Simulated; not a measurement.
# Ni2O4, a composed functional: a self-consistent calculation at fixed positions

Program: an electronic-structure code (development build), plane waves with its own PAW datasets. The cell is a known structure type with other elements put in, then strained and with its atoms displaced. It was generated, and needn't be a real material.

## Input

Lengths are in Å, energies in eV and positions fractional. Keys for the starting density, mixing and convergence are left out.

```yaml
crystal:
  lattice:
    - [-0.041994, 3.551966, -0.037873]
    - [3.625197, -0.041994, 0.069429]
    - [1.704027, 1.802758, -4.507697]
  atoms:
    - { symbol: Ni, position: [0.994711, 0.058401, 0.982017], spin: 2.0 }
    - { symbol: Ni, position: [0.777874, 0.260429, 0.483564], spin: -2.0 }
    - { symbol: O, position: [0.216418, 0.164873, 0.617804], spin: 0.0 }
    - { symbol: O, position: [0.919865, 0.442984, 0.098072], spin: 0.0 }
    - { symbol: O, position: [0.513296, 0.010917, 0.945685], spin: 0.0 }
    - { symbol: O, position: [0.783791, 0.797972, 0.411093], spin: 0.0 }
kpoints:
  mp_grid: { grid: [6, 5, 4], shift: [0, 0, 0] }
magnetization:
  spin_polarized: true
scf:
  occupations: { method: fermi_dirac }
hamiltonian:
  pseudopotentials: { kind: paw }
  xc: { preset: r2scan0, exx: 0.116 }
basis:
  ecutwfc: 500
```

## Result

- Free energy: -13952.9449 eV per cell, -2325.4908 eV per atom (its zero depends on the PAW datasets)
- Energy extrapolated to zero smearing: -13952.9391 eV per cell
- Valence electrons: 60
- k-points at the start of the run: 62
- Spin: collinear
- Total spin moment of the cell: about 0.0 μB

Electrons near each atom are the smooth valence density's integral over a sphere (radii in Å: Ni 1.38, O 0.95). The spheres may overlap, only waves up to 11 Å⁻¹ are summed, and the values aren't ionic charges. The spin moments are the program's own, from other spheres that don't overlap.

| Atom | Electrons | Spin moment, μB |
|---|---|---|
| Ni 1 | 19.90 | -0.17 |
| Ni 2 | 18.98 | -0.62 |
| O 3 | 5.78 | 0.21 |
| O 4 | 5.77 | 0.20 |
| O 5 | 5.69 | 0.19 |
| O 6 | 5.68 | 0.18 |

Long-wave Fourier components of the smooth valence density, as its integral over the cell times exp(-iG·r), in electrons:

| h k l | d, Å | Re | Im |
|---|---|---|---|
| 0 0 1 | 4.520 | 0.88 | -0.39 |
| 0 1 0 | 3.408 | 16.3 | -20.5 |
| 1 0 1 | 3.328 | 16.8 | -13.9 |
| 0 1 1 | 3.319 | 15.0 | 12.8 |
| 1 0 0 | 3.282 | 17.5 | 16.7 |
| 1 -1 0 | 2.565 | -1.11 | 4.80 |
| 1 1 1 | 2.507 | -0.02 | -2.51 |
| 0 1 -1 | 2.361 | 7.31 | 0.27 |
| 1 0 2 | 2.321 | 4.22 | 11.2 |
| 1 0 -1 | 2.275 | 1.20 | -7.76 |
| 0 1 2 | 2.274 | 8.05 | -7.83 |
| 1 -1 1 | 2.272 | 10.5 | 6.98 |
| 0 0 2 | 2.260 | 28.0 | 3.45 |
| 1 1 0 | 2.204 | 10.5 | -9.05 |

This state isn't known to be the ground state.
